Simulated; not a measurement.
# Gd2Mg4, PBE: a self-consistent calculation at fixed positions

Program: an electronic-structure code (development build), plane waves with its own PAW datasets. The cell is strained, with displaced atoms. It was generated, and needn't be a real material.

## Input

Lengths are in Å, energies in eV and positions fractional. Keys for the starting density, mixing and convergence are left out.

```yaml
crystal:
  lattice:
    - [-0.247381, 3.958284, 4.193269]
    - [4.093176, -0.311883, 4.257771]
    - [4.016484, 3.946093, -0.23519]
  atoms:
    - { symbol: Gd, position: [0.982051, 0.031462, 0.006013], spin: 7.0 }
    - { symbol: Gd, position: [0.219748, 0.256834, 0.266687], spin: 7.0 }
    - { symbol: Mg, position: [0.598038, 0.606914, 0.633348] }
    - { symbol: Mg, position: [0.114463, 0.642176, 0.630761] }
    - { symbol: Mg, position: [0.59762, 0.627253, 0.125459] }
    - { symbol: Mg, position: [0.62803, 0.128231, 0.62596] }
kpoints:
  mp_grid: { grid: [4, 4, 4], shift: [0.0, 0.0, 0.5] }
magnetization:
  spin_polarized: true
scf:
  occupations: { method: gaussian, width: 0.0878 }
hamiltonian:
  pseudopotentials: { kind: paw }
  xc: pbe
basis:
  ecutwfc: 420
```

## Result

- Free energy: -26359.7835 eV per cell, -4393.2972 eV per atom (its zero depends on the PAW datasets)
- Energy extrapolated to zero smearing: -26359.7725 eV per cell
- Valence electrons: 76
- k-points at the start of the run: 32
- Spin: collinear
- Total spin moment of the cell: about 15.1 μB

Electrons near each atom are the smooth valence density's integral over a sphere (radii in Å: Gd 1.40, Mg 1.40). The spheres may overlap, only waves up to 11 Å⁻¹ are summed, and the values aren't ionic charges. The spin moments are the program's own, from other spheres that don't overlap.

| Atom | Electrons | Spin moment, μB |
|---|---|---|
| Gd 1 | 15.69 | 7.19 |
| Gd 2 | 15.68 | 7.20 |
| Mg 3 | 9.03 | -0.01 |
| Mg 4 | 9.02 | 0.01 |
| Mg 5 | 9.01 | 0.00 |
| Mg 6 | 9.02 | 0.01 |

Long-wave Fourier components of the smooth valence density, as its integral over the cell times exp(-iG·r), in electrons:

| h k l | d, Å | Re | Im |
|---|---|---|---|
| 0 1 0 | 5.033 | 1.27 | -5.13 |
| 1 0 0 | 4.929 | 3.34 | -1.96 |
| 0 0 1 | 4.895 | 1.16 | -2.00 |
| 1 1 1 | 4.549 | -0.06 | 1.29 |
| 1 1 0 | 4.332 | 4.39 | -2.67 |
| 0 1 1 | 4.166 | -0.54 | -1.02 |
| 1 0 1 | 4.091 | -0.86 | -0.19 |
| 0 1 -1 | 3.089 | 20.9 | -0.17 |
| 1 0 -1 | 3.071 | 20.5 | 4.14 |
| 1 -1 0 | 3.043 | 20.0 | 6.07 |
| 1 2 1 | 2.938 | 20.0 | -5.42 |
| 2 1 1 | 2.871 | 19.8 | 1.35 |
| 1 1 2 | 2.808 | 19.5 | -5.56 |
| 1 1 -1 | 2.656 | 20.2 | -20.0 |

This state isn't known to be the ground state.
